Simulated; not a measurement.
# Hf2Ga4, a composed functional: a self-consistent calculation at fixed positions

Program: an electronic-structure code (development build), plane waves with its own PAW datasets. The cell is a known structure type with other elements put in, at an estimated volume. It was generated, and needn't be a real material.

## Input

Lengths are in Å, energies in eV and positions fractional. Keys for the starting density, mixing and convergence are left out.

```yaml
crystal:
  lattice:
    - [3.836165, 0.0, 0.0]
    - [1.918083, -7.542829, 0.0]
    - [0.0, 0.0, -3.800371]
  atoms:
    - { symbol: Hf, position: [0.106, 0.788, 0.75] }
    - { symbol: Hf, position: [0.894, 0.212, 0.25] }
    - { symbol: Ga, position: [0.75, 0.5, 0.75] }
    - { symbol: Ga, position: [0.25, 0.5, 0.25] }
    - { symbol: Ga, position: [0.441, 0.118, 0.75] }
    - { symbol: Ga, position: [0.559, 0.882, 0.25] }
kpoints:
  mp_grid: { grid: [3, 2, 3], shift: [0, 0, 0] }
magnetization:
  spin_polarized: false
scf:
  occupations: { method: methfessel_paxton, width: 0.2816 }
hamiltonian:
  pseudopotentials: { kind: paw }
  xc: { preset: r2scan0, exx: 0.056 }
basis:
  ecutwfc: 500
```

## Result

The hybrid ran on the mesh above. Its free energy and density were then corrected to a 5×3×5 mesh, by adding the change that an r2SCAN run showed between the two meshes.

- Free energy: -46625.9703 eV per cell, -7770.9950 eV per atom (its zero depends on the PAW datasets)
- Valence electrons: 104
- k-points at the start of the run: 8
- Spin: not polarised

Electrons near each atom are the smooth valence density's integral over a sphere (radii in Å: Hf 1.40, Ga 1.40). The spheres may overlap, only waves up to 11 Å⁻¹ are summed, and the values aren't ionic charges.

| Atom | Electrons |
|---|---|
| Hf 1 | 23.89 |
| Hf 2 | 23.89 |
| Ga 3 | 12.16 |
| Ga 4 | 12.16 |
| Ga 5 | 12.28 |
| Ga 6 | 12.28 |

Long-wave Fourier components of the smooth valence density, as its integral over the cell times exp(-iG·r), in electrons:

| h k l | d, Å | Re | Im |
|---|---|---|---|
| 0 1 0 | 7.543 | 5.03 | 0.00 |
| 0 2 0 | 3.771 | -13.0 | 0.00 |
| 1 0 0 | 3.718 | 12.0 | 0.00 |
| 1 1 0 | 3.718 | 12.0 | 0.00 |
| 0 1 1 | 3.394 | -23.1 | 0.00 |
| 0 1 -1 | 3.394 | 23.1 | 0.00 |
| 1 -1 0 | 3.050 | -22.6 | 0.00 |
| 1 2 0 | 3.050 | -22.6 | 0.00 |
| 0 2 1 | 2.677 | 2.31 | 0.00 |
| 0 2 -1 | 2.677 | -2.31 | 0.00 |
| 1 0 1 | 2.658 | 8.79 | 0.00 |
| 1 0 -1 | 2.658 | -8.79 | 0.00 |
| 1 1 1 | 2.658 | -8.79 | 0.00 |
| 1 1 -1 | 2.658 | 8.79 | 0.00 |

This state isn't known to be the ground state.
